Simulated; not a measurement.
# Zn6Bi4, a composed functional: a self-consistent calculation at fixed positions

Program: an electronic-structure code (development build), plane waves with its own PAW datasets. The cell is a known structure type with other elements put in, at an estimated volume. It was generated, and needn't be a real material.

## Input

Lengths are in Å, energies in eV and positions fractional. Keys for the starting density, mixing and convergence are left out.

```yaml
crystal:
  lattice:
    - [6.389263, 0.0, 0.0]
    - [0.0, 6.389263, 0.0]
    - [0.0, 0.0, 6.389263]
  atoms:
    - { symbol: Zn, position: [0.0, 0.5, 0.5] }
    - { symbol: Zn, position: [0.0, 0.5, 0.0] }
    - { symbol: Zn, position: [0.5, 0.0, 0.5] }
    - { symbol: Zn, position: [0.0, 0.0, 0.5] }
    - { symbol: Zn, position: [0.5, 0.0, 0.0] }
    - { symbol: Zn, position: [0.5, 0.5, 0.0] }
    - { symbol: Bi, position: [0.25, 0.25, 0.25] }
    - { symbol: Bi, position: [0.25, 0.75, 0.75] }
    - { symbol: Bi, position: [0.75, 0.75, 0.25] }
    - { symbol: Bi, position: [0.75, 0.25, 0.75] }
kpoints:
  mp_grid: { grid: [2, 2, 2], shift: [0, 0, 0] }
magnetization:
  spin_polarized: false
scf:
  occupations: { method: fermi_dirac }
hamiltonian:
  pseudopotentials: { kind: paw }
  xc: { preset: r2scan0, exx: 0.064 }
basis:
  ecutwfc: 500
```

## Result

The hybrid ran on the mesh above. Its free energy and density were then corrected to a 3×3×3 mesh, by adding the change that an r2SCAN run showed between the two meshes.

- Free energy: -69590.5904 eV per cell, -6959.0590 eV per atom (its zero depends on the PAW datasets)
- Valence electrons: 132
- k-points at the start of the run: 4
- Spin: not polarised

Electrons near each atom are the smooth valence density's integral over a sphere (radii in Å: Zn 1.40, Bi 1.40). The spheres may overlap, only waves up to 11 Å⁻¹ are summed, and the values aren't ionic charges.

| Atom | Electrons |
|---|---|
| Zn 1 | 11.16 |
| Zn 2 | 11.16 |
| Zn 3 | 11.16 |
| Zn 4 | 11.16 |
| Zn 5 | 11.16 |
| Zn 6 | 11.16 |
| Bi 7 | 13.00 |
| Bi 8 | 13.00 |
| Bi 9 | 13.00 |
| Bi 10 | 13.00 |

Long-wave Fourier components of the smooth valence density, as its integral over the cell times exp(-iG·r), in electrons:

| h k l | d, Å | Re | Im |
|---|---|---|---|
| 0 1 1 | 4.518 | -19.9 | 0.00 |
| 0 1 -1 | 4.518 | -19.9 | 0.00 |
| 1 0 1 | 4.518 | -19.9 | 0.00 |
| 1 0 -1 | 4.518 | -19.9 | 0.00 |
| 1 1 0 | 4.518 | -19.9 | 0.00 |
| 1 -1 0 | 4.518 | -19.9 | 0.00 |
| 1 1 1 | 3.689 | 0.00 | 38.4 |
| 1 1 -1 | 3.689 | 0.00 | -38.4 |
| 1 -1 1 | 3.689 | 0.00 | -38.4 |
| 1 -1 -1 | 3.689 | 0.00 | 38.4 |
| 0 0 2 | 3.195 | 18.5 | 0.00 |
| 0 2 0 | 3.195 | 18.5 | 0.00 |
| 2 0 0 | 3.195 | 18.5 | 0.00 |
| 1 1 2 | 2.608 | -15.5 | 0.00 |

This state isn't known to be the ground state.
